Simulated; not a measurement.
# PdLi2O2, PBE: a self-consistent calculation at fixed positions

Program: an electronic-structure code (development build), plane waves with its own PAW datasets. The cell matches entry 1528454 of the Crystallography Open Database, at 1.040 times its volume per atom.

## Input

Lengths are in Å, energies in eV and positions fractional. Keys for the starting density, mixing and convergence are left out.

```yaml
crystal:
  lattice:
    - [0.0, 3.014265, 0.0]
    - [3.789362, 0.0, 0.0]
    - [1.894681, 1.507132, -4.738728]
  atoms:
    - { symbol: Pd, position: [0.0, 0.0, 0.0] }
    - { symbol: Li, position: [0.265, 0.265, 0.47] }
    - { symbol: Li, position: [0.735, 0.735, 0.53] }
    - { symbol: O, position: [0.643, 0.143, 0.714] }
    - { symbol: O, position: [0.357, 0.857, 0.286] }
kpoints:
  mp_grid: { grid: [6, 5, 4], shift: [0.5, 0.0, 0.5] }
magnetization:
  spin_polarized: false
scf:
  occupations: { method: fermi_dirac }
  lower_state_search: "off"
hamiltonian:
  pseudopotentials: { kind: paw }
  xc: pbe
basis:
  ecutwfc: 420
```

## Result

- Free energy: -8518.6242 eV per cell, -1703.7248 eV per atom (its zero depends on the PAW datasets)
- Energy extrapolated to zero smearing: -8518.6241 eV per cell
- Valence electrons: 36
- k-points at the start of the run: 60
- Spin: not polarised

Electrons near each atom are the smooth valence density's integral over a sphere (radii in Å: Pd 1.40, Li 1.40, O 0.95). The spheres may overlap, only waves up to 11 Å⁻¹ are summed, and the values aren't ionic charges.

| Atom | Electrons |
|---|---|
| Pd 1 | 17.62 |
| Li 2 | 3.75 |
| Li 3 | 3.75 |
| O 4 | 5.70 |
| O 5 | 5.70 |

Long-wave Fourier components of the smooth valence density, as its integral over the cell times exp(-iG·r), in electrons:

| h k l | d, Å | Re | Im |
|---|---|---|---|
| 0 0 1 | 4.739 | 7.85 | 0.00 |
| 0 1 0 | 3.518 | 18.5 | 0.00 |
| 0 1 1 | 3.518 | 18.5 | 0.00 |
| 1 0 0 | 2.873 | 5.50 | 0.00 |
| 1 0 1 | 2.873 | 5.50 | 0.00 |
| 0 1 2 | 2.426 | 3.49 | 0.00 |
| 0 1 -1 | 2.426 | 3.49 | 0.00 |
| 0 0 2 | 2.369 | 5.86 | 0.00 |
| 1 1 1 | 2.359 | 5.17 | 0.00 |
| 1 -1 0 | 2.359 | 5.17 | 0.00 |
| 1 0 -1 | 2.181 | 15.6 | 0.00 |
| 1 0 2 | 2.181 | 15.6 | 0.00 |
| 1 1 0 | 2.112 | 6.50 | 0.00 |
| 1 1 2 | 2.112 | 6.50 | 0.00 |

This state isn't known to be the ground state.
